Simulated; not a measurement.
# Fe2AlB2, a composed functional: a self-consistent calculation at fixed positions

Program: an electronic-structure code (development build), plane waves with its own PAW datasets. The cell matches entry 4343330 of the Crystallography Open Database, at 0.976 times its volume per atom.

## Input

Lengths are in Å, energies in eV and positions fractional. Keys for the starting density, mixing and convergence are left out.

```yaml
crystal:
  lattice:
    - [2.897991, 0.0, 0.0]
    - [1.448996, -5.454923, 0.0]
    - [0.0, 0.0, -2.833122]
  atoms:
    - { symbol: Fe, position: [0.14596, 0.70808, 0.0] }
    - { symbol: Fe, position: [0.85404, 0.29192, 0.0] }
    - { symbol: Al, position: [0.5, 0.0, 0.5] }
    - { symbol: B, position: [0.7068, 0.5864, 0.5] }
    - { symbol: B, position: [0.2932, 0.4136, 0.5] }
kpoints:
  mp_grid: { grid: [6, 4, 6], shift: [0.5, 0.0, 0.0] }
magnetization:
  spin_polarized: false
scf:
  occupations: { method: fermi_dirac }
  lower_state_search: "off"
hamiltonian:
  pseudopotentials: { kind: paw }
  xc: { exchange: r2scan, correlation: pbesol }
basis:
  ecutwfc: 500
```

## Result

- Free energy: -9837.0159 eV per cell, -1967.4032 eV per atom (its zero depends on the PAW datasets)
- Energy extrapolated to zero smearing: -9836.9393 eV per cell
- Valence electrons: 41
- k-points at the start of the run: 48
- Spin: not polarised

Electrons near each atom are the smooth valence density's integral over a sphere (radii in Å: Fe 1.40, Al 1.40, B 1.15). The spheres may overlap, only waves up to 11 Å⁻¹ are summed, and the values aren't ionic charges.

| Atom | Electrons |
|---|---|
| Fe 1 | 16.56 |
| Fe 2 | 16.56 |
| Al 3 | 2.64 |
| B 4 | 3.54 |
| B 5 | 3.54 |

Long-wave Fourier components of the smooth valence density, as its integral over the cell times exp(-iG·r), in electrons:

| h k l | d, Å | Re | Im |
|---|---|---|---|
| 0 1 0 | 5.455 | -9.64 | 0.00 |
| 0 0 1 | 2.833 | 19.4 | 0.00 |
| 1 0 0 | 2.801 | 12.4 | 0.00 |
| 1 1 0 | 2.801 | 12.4 | 0.00 |
| 0 2 0 | 2.728 | -17.3 | 0.00 |
| 0 1 1 | 2.514 | -3.72 | 0.00 |
| 0 1 -1 | 2.514 | -3.72 | 0.00 |
| 1 -1 0 | 2.266 | -16.2 | 0.00 |
| 1 2 0 | 2.266 | -16.2 | 0.00 |
| 1 0 1 | 1.992 | 10.3 | 0.00 |
| 1 0 -1 | 1.992 | 10.3 | 0.00 |
| 1 1 1 | 1.992 | 10.3 | 0.00 |
| 1 1 -1 | 1.992 | 10.3 | 0.00 |
| 0 2 1 | 1.965 | -14.5 | 0.00 |

This state isn't known to be the ground state.
